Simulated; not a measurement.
# Hf2Mg2Br2S4, B3LYP: a self-consistent calculation at fixed positions

Program: an electronic-structure code (development build), plane waves with its own PAW datasets. The cell is a known structure type with other elements put in, at an estimated volume. It was generated, and needn't be a real material.

## Input

Lengths are in Å, energies in eV and positions fractional. Keys for the starting density, mixing and convergence are left out.

```yaml
crystal:
  lattice:
    - [0.0, 3.810345, 0.0]
    - [6.270446, -1.905172, 0.0]
    - [0.181406, 0.0, -9.362718]
  atoms:
    - { symbol: Hf, position: [0.28673, 0.57346, 0.31185] }
    - { symbol: Hf, position: [0.71327, 0.42654, 0.68815] }
    - { symbol: Mg, position: [0.0, 0.0, 0.0] }
    - { symbol: Mg, position: [0.0, 0.0, 0.5] }
    - { symbol: Br, position: [0.36487, 0.72974, 0.92411] }
    - { symbol: Br, position: [0.63513, 0.27026, 0.07589] }
    - { symbol: S, position: [0.35424, 0.70848, 0.54971] }
    - { symbol: S, position: [0.64576, 0.29152, 0.45029] }
    - { symbol: S, position: [0.91539, 0.83078, 0.25877] }
    - { symbol: S, position: [0.08461, 0.16922, 0.74123] }
kpoints:
  mp_grid: { grid: [3, 2, 1], shift: [0, 0, 0] }
magnetization:
  spin_polarized: false
scf:
  occupations: { method: fermi_dirac }
hamiltonian:
  pseudopotentials: { kind: paw }
  xc: b3lyp
basis:
  ecutwfc: 420
```

## Result

The hybrid ran on the mesh above. Its free energy and density were then corrected to a 5×3×2 mesh, by adding the change that a BLYP run showed between the two meshes.

- Free energy: -44550.3015 eV per cell, -4455.0301 eV per atom (its zero depends on the PAW datasets)
- Valence electrons: 110
- k-points at the start of the run: 4
- Spin: not polarised

Electrons near each atom are the smooth valence density's integral over a sphere (radii in Å: Hf 1.40, Mg 1.40, Br 1.40, S 1.32). The spheres may overlap, only waves up to 11 Å⁻¹ are summed, and the values aren't ionic charges.

| Atom | Electrons |
|---|---|
| Hf 1 | 23.87 |
| Hf 2 | 23.87 |
| Mg 3 | 8.91 |
| Mg 4 | 8.94 |
| Br 5 | 6.16 |
| Br 6 | 6.16 |
| S 7 | 5.51 |
| S 8 | 5.51 |
| S 9 | 5.52 |
| S 10 | 5.52 |

Long-wave Fourier components of the smooth valence density, as its integral over the cell times exp(-iG·r), in electrons:

| h k l | d, Å | Re | Im |
|---|---|---|---|
| 0 0 1 | 9.363 | -18.5 | 0.00 |
| 0 1 0 | 6.269 | -22.7 | 0.00 |
| 0 1 1 | 5.257 | 34.9 | 0.00 |
| 0 1 -1 | 5.163 | -3.01 | 0.00 |
| 0 0 2 | 4.681 | -9.85 | 0.00 |
| 0 1 2 | 3.786 | 19.1 | 0.00 |
| 0 1 -2 | 3.717 | 49.7 | 0.00 |
| 1 0 0 | 3.646 | 2.98 | 0.00 |
| 1 -1 0 | 3.646 | 3.00 | 0.00 |
| 1 0 1 | 3.404 | -23.7 | 0.00 |
| 1 -1 -1 | 3.404 | -23.6 | 0.00 |
| 1 0 -1 | 3.391 | 28.6 | 0.00 |
| 1 -1 1 | 3.391 | 28.6 | 0.00 |
| 0 2 0 | 3.135 | 21.4 | 0.00 |

This state isn't known to be the ground state.
